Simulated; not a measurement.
# Ge2Al2Y, r2SCAN: a self-consistent calculation at fixed positions

Program: an electronic-structure code (development build), plane waves with its own PAW datasets. The cell is a known structure type with other elements put in, then strained and with its atoms displaced. It was generated, and needn't be a real material.

## Input

Lengths are in Å, energies in eV and positions fractional. Keys for the starting density, mixing and convergence are left out.

```yaml
crystal:
  lattice:
    - [2.155285, 3.701582, 0.001321]
    - [-2.110166, 3.675532, 0.007279]
    - [-0.009724, 0.008104, 6.996296]
  atoms:
    - { symbol: Ge, position: [0.332664, 0.315941, 0.28652] }
    - { symbol: Ge, position: [0.561379, 0.609402, 0.744788] }
    - { symbol: Al, position: [0.368278, 0.319801, 0.642981] }
    - { symbol: Al, position: [0.613284, 0.807563, 0.404399] }
    - { symbol: "Y", position: [0.986654, 0.067117, 0.009893] }
kpoints:
  mp_grid: { grid: [5, 5, 3], shift: [0.5, 0.0, 0.0] }
magnetization:
  spin_polarized: false
scf:
  occupations: { method: methfessel_paxton, width: 0.269 }
  lower_state_search: "off"
hamiltonian:
  pseudopotentials: { kind: paw }
  xc: r2scan
basis:
  ecutwfc: 500
```

## Result

- Free energy: -13544.2517 eV per cell, -2708.8503 eV per atom (its zero depends on the PAW datasets)
- Energy extrapolated to zero smearing: -13544.2504 eV per cell
- Valence electrons: 45
- k-points at the start of the run: 38
- Spin: not polarised

Electrons near each atom are the smooth valence density's integral over a sphere (radii in Å: Ge 1.40, Al 1.40, Y 1.40). The spheres may overlap, only waves up to 11 Å⁻¹ are summed, and the values aren't ionic charges.

| Atom | Electrons |
|---|---|
| Ge 1 | 13.39 |
| Ge 2 | 13.51 |
| Al 3 | 2.67 |
| Al 4 | 2.41 |
| Y 5 | 8.76 |

Long-wave Fourier components of the smooth valence density, as its integral over the cell times exp(-iG·r), in electrons:

| h k l | d, Å | Re | Im |
|---|---|---|---|
| 0 0 1 | 6.996 | 2.62 | 0.26 |
| 1 0 0 | 3.712 | -10.6 | -4.93 |
| 1 1 0 | 3.688 | 3.63 | -2.56 |
| 0 1 0 | 3.673 | -6.96 | -5.71 |
| 0 0 2 | 3.498 | -14.0 | 3.22 |
| 1 0 -1 | 3.281 | 19.7 | 7.27 |
| 1 0 1 | 3.277 | -4.00 | -2.65 |
| 1 1 1 | 3.266 | 23.4 | 7.06 |
| 1 1 -1 | 3.260 | -9.01 | -14.3 |
| 0 1 1 | 3.257 | -8.69 | -5.15 |
| 0 1 -1 | 3.247 | 21.2 | 4.15 |
| 1 0 -2 | 2.547 | 12.7 | 5.84 |
| 1 0 2 | 2.544 | 19.6 | 2.04 |
| 1 1 2 | 2.541 | 0.79 | -3.33 |

This state isn't known to be the ground state.
